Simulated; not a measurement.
# CdK4P2, r2SCAN: a self-consistent calculation at fixed positions

Program: an electronic-structure code (development build), plane waves with its own PAW datasets. The cell is a known structure type with other elements put in, at an estimated volume, with no exact symmetry. It was generated, and needn't be a real material.

## Input

Lengths are in Å, energies in eV and positions fractional. Keys for the starting density, mixing and convergence are left out.

```yaml
crystal:
  lattice:
    - [2.97278122, 5.52872332, -0.08813102]
    - [-3.20534209, 5.66299175, -0.00755966]
    - [-3.25539055, 1.84494468, 10.46246572]
  atoms:
    - { symbol: Cd, position: [0.021895, 0.036688, 0.014316] }
    - { symbol: K, position: [0.378299, 0.220319, 0.178827] }
    - { symbol: K, position: [0.624555, 0.796469, 0.831558] }
    - { symbol: P, position: [0.101064, 0.772519, 0.259118] }
    - { symbol: P, position: [0.891923, 0.233241, 0.721989] }
    - { symbol: K, position: [0.20133, 0.592336, 0.641825] }
    - { symbol: K, position: [0.790599, 0.393735, 0.399975] }
kpoints:
  mp_grid: { grid: [4, 4, 2], shift: [0.0, 0.0, 0.5] }
magnetization:
  spin_polarized: false
scf:
  occupations: { method: cold, width: 0.1426 }
  lower_state_search: "off"
hamiltonian:
  pseudopotentials: { kind: paw }
  xc: r2scan
basis:
  ecutwfc: 500
```

## Result

- Free energy: -15957.5832 eV per cell, -2279.6547 eV per atom (its zero depends on the PAW datasets)
- Energy extrapolated to zero smearing: -15957.5832 eV per cell
- Valence electrons: 66
- k-points at the start of the run: 16
- Spin: not polarised

Electrons near each atom are the smooth valence density's integral over a sphere (radii in Å: Cd 1.40, K 1.40, P 1.39). The spheres may overlap, only waves up to 11 Å⁻¹ are summed, and the values aren't ionic charges.

| Atom | Electrons |
|---|---|
| Cd 1 | 18.59 |
| K 2 | 7.79 |
| K 3 | 7.79 |
| P 4 | 4.11 |
| P 5 | 4.05 |
| K 6 | 7.79 |
| K 7 | 7.79 |

Long-wave Fourier components of the smooth valence density, as the integral over the cell of the density times exp(-iG·r), in electrons:

| h k l | d, Å | Re | Im |
|---|---|---|---|
| 0 0 1 | 10.434 | 13.7 | -0.43 |
| 1 1 0 | 5.521 | 14.7 | -5.25 |
| 0 1 1 | 5.435 | 16.3 | -4.51 |
| 1 1 1 | 5.236 | 8.91 | -6.63 |
| 0 0 2 | 5.217 | 1.75 | -3.72 |
| 1 0 0 | 5.208 | 17.1 | -2.02 |
| 0 1 0 | 5.170 | 9.67 | -4.60 |
| 1 0 -1 | 5.075 | 13.2 | -2.74 |
| 1 1 -1 | 4.588 | 4.25 | -2.80 |
| 0 1 2 | 4.533 | 7.53 | -6.87 |
| 1 0 1 | 4.332 | 4.94 | -4.11 |
| 1 1 2 | 4.134 | 31.8 | -12.7 |
| 1 0 -2 | 4.112 | 34.4 | 5.37 |
| 0 1 -1 | 4.105 | 34.1 | 0.15 |

This state isn't known to be the ground state.
